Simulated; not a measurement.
# CSi2FNi2, a composed functional: a self-consistent calculation at fixed positions

Program: an electronic-structure code (development build), plane waves with its own PAW datasets. The cell is a known structure type with other elements put in, then strained and with its atoms displaced. It was generated, and needn't be a real material.

## Input

Lengths are in Å, energies in eV and positions fractional. Keys for the starting density, mixing and convergence are left out.

```yaml
crystal:
  lattice:
    - [-0.004488, 3.557232, 0.006958]
    - [3.549312, -0.004488, 0.006071]
    - [1.763472, 1.766126, -5.225998]
  atoms:
    - { symbol: C, position: [0.00278, 0.994211, 0.999042] }
    - { symbol: Si, position: [0.148808, 0.14294, 0.714906] }
    - { symbol: Si, position: [0.864355, 0.859186, 0.288124] }
    - { symbol: F, position: [0.497273, 0.496754, 0.999963] }
    - { symbol: Ni, position: [0.749661, 0.245831, 0.506528], spin: 2.0 }
    - { symbol: Ni, position: [0.251673, 0.750753, 0.501422], spin: -2.0 }
kpoints:
  mp_grid: { grid: [3, 3, 2], shift: [0, 0, 0] }
magnetization:
  spin_polarized: true
scf:
  occupations: { method: fermi_dirac, width: 0.0136 }
hamiltonian:
  pseudopotentials: { kind: paw }
  xc:
    exchange: hjs_pbesol
    correlation: pbesol
    exx: { coeff: 0.225, omega: 0.202 }
basis:
  ecutwfc: 420
```

## Result

The hybrid ran on the mesh above. Its free energy and density were then corrected to a 5×5×4 mesh, by adding the change that a PBEsol run showed between the two meshes.

- Free energy: -13917.5730 eV per cell, -2319.5955 eV per atom (its zero depends on the PAW datasets)
- Valence electrons: 55
- k-points at the start of the run: 10
- Spin: collinear
- Total spin moment of the cell: about 1.2 μB

Electrons near each atom are the smooth valence density's integral over a sphere (radii in Å: C 1.06, Si 1.40, F 0.96, Ni 1.38). The spheres may overlap, only waves up to 11 Å⁻¹ are summed, and the values aren't ionic charges. The spin moments are the program's own, from other spheres that don't overlap.

| Atom | Electrons | Spin moment, μB |
|---|---|---|
| C 1 | 4.32 | 0.23 |
| Si 2 | 5.42 | 0.00 |
| Si 3 | 5.26 | 0.00 |
| F 4 | 6.60 | 0.30 |
| Ni 5 | 18.64 | 0.07 |
| Ni 6 | 18.64 | 0.07 |

Long-wave Fourier components of the smooth valence density, as its integral over the cell times exp(-iG·r), in electrons:

| h k l | d, Å | Re | Im |
|---|---|---|---|
| 0 0 1 | 5.232 | -23.7 | 0.85 |
| 1 0 0 | 3.372 | -1.55 | -0.22 |
| 0 1 0 | 3.365 | -0.86 | -0.03 |
| 1 0 1 | 3.364 | -1.69 | -0.20 |
| 0 1 1 | 3.358 | -1.35 | -0.02 |
| 0 0 2 | 2.616 | 31.6 | -1.21 |
| 1 -1 0 | 2.516 | -16.6 | 0.20 |
| 1 1 1 | 2.509 | -16.6 | 0.61 |
| 1 0 -1 | 2.495 | -3.39 | -0.09 |
| 0 1 -1 | 2.492 | -4.67 | -0.09 |
| 1 0 2 | 2.486 | -3.29 | -0.06 |
| 0 1 2 | 2.484 | -4.28 | 0.04 |
| 1 -1 -1 | 2.268 | 29.2 | 0.11 |
| 1 1 0 | 2.267 | 29.2 | 0.35 |

This state isn't known to be the ground state.
